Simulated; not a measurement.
# Pd2Sb4, r2SCANh: a self-consistent calculation at fixed positions

Program: an electronic-structure code (development build), plane waves with its own PAW datasets. The cell is a known structure type with other elements put in, at an estimated volume. It was generated, and needn't be a real material.

## Input

Lengths are in Å, energies in eV and positions fractional. Keys for the starting density, mixing and convergence are left out.

```yaml
crystal:
  lattice:
    - [5.993195, 0.0, 0.0]
    - [0.0, 6.721172, 0.0]
    - [0.0, 0.0, 3.201325]
  atoms:
    - { symbol: Pd, position: [0.0, 0.0, 0.0] }
    - { symbol: Pd, position: [0.5, 0.5, 0.5] }
    - { symbol: Sb, position: [0.1812, 0.359, 0.0] }
    - { symbol: Sb, position: [0.8188, 0.641, 0.0] }
    - { symbol: Sb, position: [0.6812, 0.141, 0.5] }
    - { symbol: Sb, position: [0.3188, 0.859, 0.5] }
kpoints:
  mp_grid: { grid: [2, 2, 4], shift: [0, 0, 0] }
magnetization:
  spin_polarized: false
scf:
  occupations: { method: gaussian, width: 0.0145 }
hamiltonian:
  pseudopotentials: { kind: paw }
  xc: r2scanh
basis:
  ecutwfc: 500
```

## Result

The hybrid ran on the mesh above. Its free energy and density were then corrected to a 3×3×6 mesh, by adding the change that an r2SCAN run showed between the two meshes.

- Free energy: -39968.4084 eV per cell, -6661.4014 eV per atom (its zero depends on the PAW datasets)
- Valence electrons: 96
- k-points at the start of the run: 12
- Spin: not polarised

Electrons near each atom are the smooth valence density's integral over a sphere (radii in Å: Pd 1.40, Sb 1.40). The spheres may overlap, only waves up to 11 Å⁻¹ are summed, and the values aren't ionic charges.

| Atom | Electrons |
|---|---|
| Pd 1 | 17.59 |
| Pd 2 | 17.59 |
| Sb 3 | 13.17 |
| Sb 4 | 13.17 |
| Sb 5 | 13.17 |
| Sb 6 | 13.17 |

Long-wave Fourier components of the smooth valence density, as the integral over the cell of the density times exp(-iG·r), in electrons:

| h k l | d, Å | Re | Im |
|---|---|---|---|
| 1 1 0 | 4.473 | 17.2 | 0.00 |
| 1 -1 0 | 4.473 | 17.2 | 0.00 |
| 0 2 0 | 3.361 | 17.7 | 0.00 |
| 2 0 0 | 2.997 | 0.41 | 0.00 |
| 1 2 0 | 2.931 | 30.8 | 0.00 |
| 1 -2 0 | 2.931 | -30.8 | 0.00 |
| 0 1 1 | 2.890 | 0.93 | 0.00 |
| 0 1 -1 | 2.890 | 0.93 | 0.00 |
| 1 0 1 | 2.824 | 36.3 | 0.00 |
| 1 0 -1 | 2.824 | 36.3 | 0.00 |
| 2 1 0 | 2.737 | -19.3 | 0.00 |
| 2 -1 0 | 2.737 | 19.3 | 0.00 |
| 1 1 1 | 2.603 | -21.9 | 0.00 |
| 1 1 -1 | 2.603 | -21.9 | 0.00 |

This state isn't known to be the ground state.
